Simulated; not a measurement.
# InPd2Tb, PBE: a self-consistent calculation at fixed positions

Program: an electronic-structure code (development build), plane waves with its own PAW datasets. The cell is a known structure type with other elements put in, then strained and with its atoms displaced. It was generated, and needn't be a real material.

## Input

Lengths are in Å, energies in eV and positions fractional. Keys for the starting density, mixing and convergence are left out.

```yaml
crystal:
  lattice:
    - [-0.047582, 3.38286, 3.424993]
    - [3.36286, -0.053256, 3.430667]
    - [3.259583, 3.285258, 0.050021]
  atoms:
    - { symbol: In, position: [0.914252, 0.994994, 0.046163] }
    - { symbol: Pd, position: [0.217935, 0.29896, 0.251802] }
    - { symbol: Pd, position: [0.83038, 0.769321, 0.739094] }
    - { symbol: Tb, position: [0.500702, 0.476182, 0.553781] }
kpoints:
  mp_grid: { grid: [5, 5, 5], shift: [0.5, 0.0, 0.5] }
magnetization:
  spin_polarized: false
scf:
  occupations: { method: fermi_dirac }
  lower_state_search: "off"
hamiltonian:
  pseudopotentials: { kind: paw }
  xc: pbe
basis:
  ecutwfc: 420
```

## Result

- Free energy: -29484.0887 eV per cell, -7371.0222 eV per atom (its zero depends on the PAW datasets)
- Energy extrapolated to zero smearing: -29483.6635 eV per cell
- Valence electrons: 68
- k-points at the start of the run: 63
- Spin: not polarised

Electrons near each atom are the smooth valence density's integral over a sphere (radii in Å: In 1.40, Pd 1.40, Tb 1.40). The spheres may overlap, only waves up to 11 Å⁻¹ are summed, and the values aren't ionic charges.

| Atom | Electrons |
|---|---|
| In 1 | 11.71 |
| Pd 2 | 17.37 |
| Pd 3 | 17.48 |
| Tb 4 | 17.07 |

Long-wave Fourier components of the smooth valence density, as its integral over the cell times exp(-iG·r), in electrons:

| h k l | d, Å | Re | Im |
|---|---|---|---|
| 0 1 0 | 3.949 | -7.03 | -1.24 |
| 1 0 0 | 3.940 | 3.54 | 3.35 |
| 1 1 1 | 3.865 | -10.4 | 7.16 |
| 0 0 1 | 3.789 | -5.26 | 1.90 |
| 1 1 0 | 3.402 | -3.38 | 15.3 |
| 1 0 1 | 3.358 | -4.01 | 0.77 |
| 0 1 1 | 3.332 | -4.27 | 0.17 |
| 1 -1 0 | 2.421 | 31.8 | 2.54 |
| 2 1 1 | 2.406 | 27.4 | -4.95 |
| 1 2 1 | 2.401 | 31.1 | -8.40 |
| 0 1 -1 | 2.374 | 31.9 | 1.81 |
| 1 0 -1 | 2.361 | 29.6 | 4.32 |
| 1 1 2 | 2.313 | 30.5 | -10.1 |
| 2 0 1 | 2.056 | -13.2 | 8.83 |

This state isn't known to be the ground state.
